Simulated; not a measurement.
# Zr2Dy2Pd2Au, PBE: a self-consistent calculation at fixed positions

Program: an electronic-structure code (development build), plane waves with its own PAW datasets. The cell is a crystal's, with a point defect. It was generated, and needn't be a real material.

## Input

Lengths are in Å, energies in eV and positions fractional. Keys for the starting density, mixing and convergence are left out.

```yaml
crystal:
  lattice:
    - [-3.348117, 0.014472, 3.396998]
    - [3.306257, 0.061781, 3.355138]
    - [0.04731, 6.676927, 0.076253]
  atoms:
    - { symbol: Zr, position: [0.005886, 0.000237, 0.001156] }
    - { symbol: Zr, position: [0.503558, 0.499597, 0.500096] }
    - { symbol: Dy, position: [0.000959, 0.495009, 0.24531] }
    - { symbol: Dy, position: [0.477479, 0.998731, 0.747645] }
    - { symbol: Pd, position: [0.994808, 0.999201, 0.48947] }
    - { symbol: Pd, position: [0.484126, 0.496335, 0.006571] }
    - { symbol: Au, position: [0.06474, 0.63891, 0.703467] }
kpoints:
  mp_grid: { grid: [4, 4, 3], shift: [0.0, 0.0, 0.0] }
magnetization:
  spin_polarized: false
scf:
  occupations: { method: fermi_dirac }
  lower_state_search: "off"
hamiltonian:
  pseudopotentials: { kind: paw }
  xc: pbe
basis:
  ecutwfc: 420
```

## Result

- Free energy: -56664.2411 eV per cell, -8094.8916 eV per atom (its zero depends on the PAW datasets)
- Energy extrapolated to zero smearing: -56663.5809 eV per cell
- Valence electrons: 119
- k-points at the start of the run: 26
- Spin: not polarised

Electrons near each atom are the smooth valence density's integral over a sphere (radii in Å: Zr 1.40, Dy 1.40, Pd 1.40, Au 1.40). The spheres may overlap, only waves up to 11 Å⁻¹ are summed, and the values aren't ionic charges.

| Atom | Electrons |
|---|---|
| Zr 1 | 10.12 |
| Zr 2 | 10.16 |
| Dy 3 | 18.25 |
| Dy 4 | 18.31 |
| Pd 5 | 17.65 |
| Pd 6 | 17.25 |
| Au 7 | 18.39 |

Long-wave Fourier components of the smooth valence density, as its integral over the cell times exp(-iG·r), in electrons:

| h k l | d, Å | Re | Im |
|---|---|---|---|
| 0 0 1 | 6.675 | -4.63 | 14.5 |
| 1 0 0 | 4.769 | 14.4 | -9.70 |
| 0 1 0 | 4.709 | -9.86 | 11.1 |
| 0 1 1 | 3.896 | -21.3 | 17.1 |
| 1 0 1 | 3.891 | -8.00 | -18.1 |
| 1 0 -1 | 3.870 | -22.7 | 16.8 |
| 0 1 -1 | 3.801 | 0.41 | -23.7 |
| 1 1 0 | 3.375 | 7.65 | 11.5 |
| 0 0 2 | 3.338 | 0.35 | -7.74 |
| 1 -1 0 | 3.327 | -0.21 | -6.12 |
| 1 1 1 | 3.040 | -8.42 | -6.65 |
| 1 -1 -1 | 2.995 | -4.44 | 13.1 |
| 1 1 -1 | 2.985 | 9.65 | 1.91 |
| 1 -1 1 | 2.961 | 9.94 | -9.00 |

This state isn't known to be the ground state.
